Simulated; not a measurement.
# ErB2Re2, r2SCAN +U with spin-orbit coupling: a self-consistent calculation at fixed positions

Program: an electronic-structure code (development build), plane waves with its own PAW datasets. The cell is a known structure type with other elements put in, at an estimated volume. It was generated, and needn't be a real material.

## Input

Lengths are in Å, energies in eV and positions fractional. Keys for the starting density, mixing and convergence are left out.

```yaml
crystal:
  lattice:
    - [0.0, 3.848547, 0.0]
    - [3.848547, 0.0, 0.0]
    - [1.924274, 1.924274, -4.500725]
  atoms:
    - { symbol: Er, position: [0.0, 0.0, 0.0] }
    - { symbol: B, position: [0.3726, 0.3726, 0.2548] }
    - { symbol: B, position: [0.6274, 0.6274, 0.7452] }
    - { symbol: Re, position: [0.75, 0.25, 0.5] }
    - { symbol: Re, position: [0.25, 0.75, 0.5] }
kpoints:
  mp_grid: { grid: [5, 5, 4], shift: [0.5, 0.5, 0.5] }
magnetization:
  noncollinear: true
  spin_orbit: true
scf:
  occupations: { method: gaussian, width: 0.2944 }
hamiltonian:
  pseudopotentials: { kind: paw_fr }
  xc: r2scan
  hubbard:
    projectors: all-electron-ortho-atomic
    sites: [{ species: Re, l: d, u_eff: 1.77 }]
basis:
  ecutwfc: 500
```

## Result

- Free energy: -34097.4102 eV per cell, -6819.4820 eV per atom (its zero depends on the PAW datasets)
- Energy extrapolated to zero smearing: -34097.1226 eV per cell
- Valence electrons: 58
- k-points at the start of the run: 30
- Spin: spinor wavefunctions, with every site's spin moment under 0.01 μB

Electrons near each atom are the smooth valence density's integral over a sphere (radii in Å: Er 1.40, B 1.15, Re 1.40). The spheres may overlap, only waves up to 11 Å⁻¹ are summed, and the values aren't ionic charges.

| Atom | Electrons |
|---|---|
| Er 1 | 20.16 |
| B 2 | 3.06 |
| B 3 | 3.06 |
| Re 4 | 14.15 |
| Re 5 | 14.15 |

Eigenvalues of the Hubbard occupation matrices (spin and orbital together):

- Re 4 5d: 0.48 0.48 0.53 0.53 0.56 0.56 0.65 0.65 0.72 0.72
- Re 5 5d: 0.48 0.48 0.53 0.53 0.56 0.56 0.65 0.65 0.72 0.72

Long-wave Fourier components of the smooth valence density, as its integral over the cell times exp(-iG·r), in electrons:

| h k l | d, Å | Re | Im |
|---|---|---|---|
| 0 0 1 | 4.501 | -4.99 | 0.00 |
| 0 1 0 | 3.539 | 13.6 | 0.00 |
| 1 0 0 | 3.539 | 13.6 | 0.00 |
| 0 1 1 | 3.539 | 13.6 | 0.00 |
| 1 0 1 | 3.539 | 13.6 | 0.00 |
| 1 1 1 | 2.721 | 1.12 | 0.00 |
| 1 -1 0 | 2.721 | 1.11 | 0.00 |
| 0 1 -1 | 2.366 | 13.4 | 0.00 |
| 1 0 -1 | 2.366 | 13.4 | 0.00 |
| 0 1 2 | 2.366 | 13.4 | 0.00 |
| 1 0 2 | 2.366 | 13.4 | 0.00 |
| 1 1 0 | 2.329 | 23.6 | 0.00 |
| 1 1 2 | 2.329 | 23.6 | 0.00 |
| 1 -1 1 | 2.329 | 23.6 | 0.00 |

A later search on this cell and these settings reached a state 549 meV per atom lower, so the state above isn't the ground state. An open f shell has many self-consistent states, and a run often ends in a higher one.
